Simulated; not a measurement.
# Cm, PBE: a self-consistent calculation at fixed positions

Program: an electronic-structure code (development build), plane waves with its own PAW datasets. The system is an isolated atom, molecule or cluster in a periodic box.

## Input

Lengths are in Å, energies in eV and positions fractional. Keys for the starting density, mixing and convergence are left out.

```yaml
crystal:
  lattice:
    - [8.125377, 0.0, 0.0]
    - [0.0, 7.685134, 0.0]
    - [0.0, 0.0, 7.646945]
  atoms:
    - { symbol: Cm, position: [0.700287, 0.315839, 0.823322] }
kpoints:
  mp_grid: { grid: [1, 1, 1], shift: [0.0, 0.0, 0.0] }
magnetization:
  spin_polarized: false
scf:
  occupations: { method: fermi_dirac }
  lower_state_search: "off"
hamiltonian:
  pseudopotentials: { kind: paw }
  xc: pbe
basis:
  ecutwfc: 420
```

## Result

- Free energy: -16187.3473 eV per cell, -16187.3473 eV per atom (its zero depends on the PAW datasets)
- Energy extrapolated to zero smearing: -16186.8691 eV per cell
- Valence electrons: 18
- k-points at the start of the run: 1
- Spin: not polarised

Electrons near each atom are the smooth valence density's integral over a sphere (radii in Å: Cm 1.40). The spheres may overlap, only waves up to 11 Å⁻¹ are summed, and the values aren't ionic charges.

| Atom | Electrons |
|---|---|
| Cm 1 | 15.42 |

Long-wave Fourier components of the smooth valence density, as its integral over the cell times exp(-iG·r), in electrons:

| h k l | d, Å | Re | Im |
|---|---|---|---|
| 1 0 0 | 8.125 | -4.94 | 15.3 |
| 0 1 0 | 7.685 | -6.37 | -14.5 |
| 0 0 1 | 7.647 | 7.04 | 14.2 |
| 1 1 0 | 5.583 | 14.3 | -1.46 |
| 1 -1 0 | 5.583 | -10.8 | -9.58 |
| 1 0 1 | 5.569 | -14.3 | 2.13 |
| 1 0 -1 | 5.569 | 10.3 | 10.1 |
| 0 1 1 | 5.421 | 9.14 | -10.9 |
| 0 1 -1 | 5.421 | -14.2 | -0.67 |
| 1 1 1 | 4.509 | 6.99 | 11.1 |
| 1 1 -1 | 4.509 | 4.61 | -12.3 |
| 1 -1 1 | 4.509 | 3.44 | -12.6 |
| 1 -1 -1 | 4.509 | -12.2 | 4.91 |
| 2 0 0 | 4.063 | -10.1 | -7.26 |

This state isn't known to be the ground state.
